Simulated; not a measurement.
# Au4Gd4, a composed functional: a self-consistent calculation at fixed positions

Program: an electronic-structure code (development build), plane waves with its own PAW datasets. The cell is strained, with displaced atoms. It was generated, and needn't be a real material.

## Input

Lengths are in Å, energies in eV and positions fractional. Keys for the starting density, mixing and convergence are left out.

```yaml
crystal:
  lattice:
    - [7.340472, 0.017059, 0.041089]
    - [0.017059, 7.227387, 0.050791]
    - [0.020545, 0.025396, 3.59762]
  atoms:
    - { symbol: Au, position: [0.010748, 0.001426, 0.025068] }
    - { symbol: Au, position: [0.003108, 0.486233, 0.000867] }
    - { symbol: Au, position: [0.505493, 0.005111, 0.004568] }
    - { symbol: Au, position: [0.496474, 0.506393, 8.1e-05] }
    - { symbol: Gd, position: [0.256972, 0.246637, 0.512554] }
    - { symbol: Gd, position: [0.245956, 0.742323, 0.51071] }
    - { symbol: Gd, position: [0.75705, 0.247802, 0.494103] }
    - { symbol: Gd, position: [0.74823, 0.746225, 0.500673] }
kpoints:
  mp_grid: { grid: [3, 3, 5], shift: [0.5, 0.5, 0.5] }
magnetization:
  spin_polarized: false
scf:
  occupations: { method: fermi_dirac }
  lower_state_search: standard
hamiltonian:
  pseudopotentials: { kind: paw }
  xc: { exchange: r2scan, correlation: pbesol }
basis:
  ecutwfc: 500
```

## Result

- Free energy: -90115.4144 eV per cell, -11264.4268 eV per atom (its zero depends on the PAW datasets)
- Energy extrapolated to zero smearing: -90115.1642 eV per cell
- Valence electrons: 148
- k-points at the start of the run: 23
- Spin: not polarised

Electrons near each atom are the smooth valence density's integral over a sphere (radii in Å: Au 1.40, Gd 1.40). The spheres may overlap, only waves up to 11 Å⁻¹ are summed, and the values aren't ionic charges.

| Atom | Electrons |
|---|---|
| Au 1 | 17.92 |
| Au 2 | 17.93 |
| Au 3 | 17.92 |
| Au 4 | 17.93 |
| Gd 5 | 15.89 |
| Gd 6 | 15.87 |
| Gd 7 | 15.88 |
| Gd 8 | 15.86 |

Long-wave Fourier components of the smooth valence density, as the integral over the cell of the density times exp(-iG·r), in electrons:

| h k l | d, Å | Re | Im |
|---|---|---|---|
| 1 0 0 | 7.340 | 0.21 | -1.31 |
| 0 1 0 | 7.227 | -0.52 | -1.55 |
| 1 1 0 | 5.162 | -0.01 | -1.07 |
| 1 -1 0 | 5.138 | 0.03 | 1.85 |
| 2 0 0 | 3.670 | 5.80 | -1.47 |
| 0 2 0 | 3.613 | 5.64 | -2.48 |
| 0 0 1 | 3.597 | 5.84 | -1.24 |
| 2 1 0 | 3.278 | 3.06 | -3.75 |
| 2 -1 0 | 3.266 | -2.35 | -1.44 |
| 1 2 0 | 3.248 | -0.99 | 2.79 |
| 1 0 1 | 3.245 | 1.54 | -2.70 |
| 0 1 1 | 3.239 | -0.06 | -3.39 |
| 1 -2 0 | 3.236 | 0.36 | -4.73 |
| 1 0 -1 | 3.216 | -2.20 | 0.74 |

This state isn't known to be the ground state. Spin polarisation was switched off, and a magnetic state may lie much lower.
